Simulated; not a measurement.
# SrH2I2, r2SCAN: a self-consistent calculation at fixed positions

Program: an electronic-structure code (development build), plane waves with its own PAW datasets. The cell is a crystal's, with a point defect. It was generated, and needn't be a real material.

## Input

Lengths are in Å, energies in eV and positions fractional. Keys for the starting density, mixing and convergence are left out.

```yaml
crystal:
  lattice:
    - [4.097073, 0.041793, 0.135232]
    - [0.041793, 4.352301, 0.024795]
    - [0.261431, 0.047933, 8.048022]
  atoms:
    - { symbol: Sr, position: [0.514483, 0.042022, 0.788915] }
    - { symbol: H, position: [0.99784, 0.977362, 0.990921] }
    - { symbol: H, position: [0.543157, 0.476382, 0.007523] }
    - { symbol: I, position: [0.96405, 0.512364, 0.684377] }
    - { symbol: I, position: [0.506656, 0.960174, 0.302151] }
kpoints:
  mp_grid: { grid: [5, 4, 3], shift: [0.0, 0.0, 0.0] }
magnetization:
  spin_polarized: false
scf:
  occupations: { method: fermi_dirac, width: 0.0541 }
  lower_state_search: "off"
hamiltonian:
  pseudopotentials: { kind: paw }
  xc: r2scan
basis:
  ecutwfc: 500
```

## Result

- Free energy: -18642.4331 eV per cell, -3728.4866 eV per atom (its zero depends on the PAW datasets)
- Energy extrapolated to zero smearing: -18642.3914 eV per cell
- Valence electrons: 46
- k-points at the start of the run: 31
- Spin: not polarised

Electrons near each atom are the smooth valence density's integral over a sphere (radii in Å: Sr 1.40, H 0.66, I 1.40). The spheres may overlap, only waves up to 11 Å⁻¹ are summed, and the values aren't ionic charges.

| Atom | Electrons |
|---|---|
| Sr 1 | 8.08 |
| H 2 | 0.53 |
| H 3 | 0.49 |
| I 4 | 15.22 |
| I 5 | 14.91 |

Long-wave Fourier components of the smooth valence density, as its integral over the cell times exp(-iG·r), in electrons:

| h k l | d, Å | Re | Im |
|---|---|---|---|
| 0 0 1 | 8.035 | -7.22 | 7.75 |
| 0 1 0 | 4.351 | 5.78 | 2.49 |
| 1 0 0 | 4.090 | -6.25 | 4.16 |
| 0 0 2 | 4.017 | -22.1 | 1.41 |
| 0 1 1 | 3.844 | 5.94 | -18.2 |
| 0 1 -1 | 3.809 | -0.96 | 14.7 |
| 1 0 1 | 3.745 | -4.62 | 15.5 |
| 1 0 -1 | 3.552 | 0.44 | -16.8 |
| 1 1 0 | 3.009 | -22.9 | -1.96 |
| 0 1 2 | 2.968 | -5.07 | 14.1 |
| 1 0 2 | 2.964 | 6.56 | -17.3 |
| 1 -1 0 | 2.952 | -22.2 | -1.26 |
| 0 1 -2 | 2.936 | -4.24 | -16.7 |
| 1 1 1 | 2.871 | 5.13 | -2.20 |

This state isn't known to be the ground state.
